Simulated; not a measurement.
# Pd4Ge2O8, r2SCAN: a self-consistent calculation at fixed positions

Program: an electronic-structure code (development build), plane waves with its own PAW datasets. The cell is a known structure type with other elements put in, then strained and with its atoms displaced. It was generated, and needn't be a real material.

## Input

Lengths are in Å, energies in eV and positions fractional. Keys for the starting density, mixing and convergence are left out.

```yaml
crystal:
  lattice:
    - [0.000436, 5.704904, 3.4e-05]
    - [5.704403, 0.000436, -0.000529]
    - [2.852863, 2.852642, -4.7923]
  atoms:
    - { symbol: Pd, position: [0.86416, 0.623641, 0.764203] }
    - { symbol: Pd, position: [0.364987, 0.632089, 0.25819] }
    - { symbol: Pd, position: [0.375368, 0.628841, 0.766167] }
    - { symbol: Pd, position: [0.380215, 0.12624, 0.254641] }
    - { symbol: Ge, position: [0.002775, 0.003819, 0.996037] }
    - { symbol: Ge, position: [0.777666, 0.254286, 0.512082] }
    - { symbol: O, position: [0.603927, 0.338878, 0.282941] }
    - { symbol: O, position: [0.113146, 0.358985, 0.768373] }
    - { symbol: O, position: [0.117191, 0.399372, 0.269034] }
    - { symbol: O, position: [0.087631, 0.869381, 0.781214] }
    - { symbol: O, position: [0.16821, 0.872445, 0.218909] }
    - { symbol: O, position: [0.644053, 0.400882, 0.7226] }
    - { symbol: O, position: [0.66232, 0.895213, 0.206887] }
    - { symbol: O, position: [0.639159, 0.867071, 0.734702] }
kpoints:
  mp_grid: { grid: [4, 4, 4], shift: [0.0, 0.0, 0.0] }
magnetization:
  spin_polarized: false
scf:
  occupations: { method: tetrahedron }
  lower_state_search: "off"
hamiltonian:
  pseudopotentials: { kind: paw }
  xc: r2scan
basis:
  ecutwfc: 500
```

## Result

- Free energy: -41085.3945 eV per cell, -2934.6710 eV per atom (its zero depends on the PAW datasets)
- Valence electrons: 148
- k-points at the start of the run: 36
- Spin: not polarised

Electrons near each atom are the smooth valence density's integral over a sphere (radii in Å: Pd 1.40, Ge 1.40, O 0.95). The spheres may overlap, only waves up to 11 Å⁻¹ are summed, and the values aren't ionic charges.

| Atom | Electrons |
|---|---|
| Pd 1 | 17.86 |
| Pd 2 | 18.07 |
| Pd 3 | 17.55 |
| Pd 4 | 17.61 |
| Ge 5 | 14.94 |
| Ge 6 | 14.24 |
| O 7 | 5.72 |
| O 8 | 5.77 |
| O 9 | 5.86 |
| O 10 | 5.83 |
| O 11 | 5.85 |
| O 12 | 5.82 |
| O 13 | 5.85 |
| O 14 | 5.80 |

Long-wave Fourier components of the smooth valence density, as its integral over the cell times exp(-iG·r), in electrons:

| h k l | d, Å | Re | Im |
|---|---|---|---|
| 0 1 1 | 4.902 | -7.41 | -5.82 |
| 1 0 0 | 4.902 | -6.60 | -7.91 |
| 1 0 1 | 4.902 | -12.9 | 10.0 |
| 0 1 0 | 4.901 | -9.01 | 9.89 |
| 0 0 1 | 4.792 | 2.63 | 1.24 |
| 1 1 1 | 4.034 | 5.39 | 2.58 |
| 1 -1 0 | 4.034 | -1.51 | 1.72 |
| 1 1 2 | 3.086 | 18.6 | -2.27 |
| 1 -1 -1 | 3.086 | 19.6 | -6.12 |
| 1 1 0 | 3.086 | 18.6 | -0.96 |
| 1 -1 1 | 3.086 | 19.2 | 4.80 |
| 2 0 1 | 2.853 | 17.8 | -0.56 |
| 0 2 1 | 2.852 | 17.9 | -1.54 |
| 0 1 2 | 2.788 | 22.8 | -30.4 |

This state isn't known to be the ground state.
